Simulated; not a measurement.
# LaS, a composed functional: a self-consistent calculation at fixed positions

Program: an electronic-structure code (development build), plane waves with its own PAW datasets. The cell is a known structure type with other elements put in, at an estimated volume, with no exact symmetry. It was generated, and needn't be a real material.

## Input

Lengths are in Å, energies in eV and positions fractional. Keys for the starting density, mixing and convergence are left out.

```yaml
crystal:
  lattice:
    - [3.85016846, 0.08405845, -0.04162775]
    - [0.08405845, 3.838727, -0.06565846]
    - [-0.04284835, -0.0675829, 3.98219125]
  atoms:
    - { symbol: La, position: [0.4772, 0.53648, 0.462754] }
    - { symbol: S, position: [0.980318, 0.958296, 0.044405] }
kpoints:
  mp_grid: { grid: [5, 5, 5], shift: [0.0, 0.0, 0.5] }
magnetization:
  spin_polarized: false
scf:
  occupations: { method: fermi_dirac, width: 0.0662 }
  lower_state_search: "off"
hamiltonian:
  pseudopotentials: { kind: paw }
  xc: { exchange: { rpw86: 0.16, slater: 0.84 }, correlation: pbe }
basis:
  ecutwfc: 420
```

## Result

- Free energy: -6924.4507 eV per cell, -3462.2254 eV per atom (its zero depends on the PAW datasets)
- Energy extrapolated to zero smearing: -6924.4351 eV per cell
- Valence electrons: 17
- k-points at the start of the run: 63
- Spin: not polarised

Electrons near each atom are the smooth valence density's integral over a sphere (radii in Å: La 1.40, S 1.32). The spheres may overlap, only waves up to 11 Å⁻¹ are summed, and the values aren't ionic charges.

| Atom | Electrons |
|---|---|
| La 1 | 8.12 |
| S 2 | 5.14 |

Long-wave Fourier components of the smooth valence density, as its integral over the cell times exp(-iG·r), in electrons:

| h k l | d, Å | Re | Im |
|---|---|---|---|
| 0 0 1 | 3.980 | -2.02 | -2.46 |
| 1 0 0 | 3.847 | -1.90 | -0.35 |
| 0 1 0 | 3.834 | -1.90 | 2.27 |
| 0 1 -1 | 2.808 | 5.07 | -0.39 |
| 1 0 -1 | 2.795 | 5.53 | 0.57 |
| 1 1 0 | 2.776 | 5.47 | 0.54 |
| 1 0 1 | 2.738 | 5.22 | 0.88 |
| 0 1 1 | 2.716 | 5.41 | -0.03 |
| 1 -1 0 | 2.659 | 4.89 | 0.85 |
| 1 1 -1 | 2.320 | -1.13 | 1.50 |
| 1 1 1 | 2.236 | -0.87 | -0.18 |
| 1 -1 1 | 2.220 | -0.66 | -1.57 |
| 1 -1 -1 | 2.202 | -0.86 | -0.13 |
| 0 0 2 | 1.990 | 1.90 | 0.26 |

This state isn't known to be the ground state.
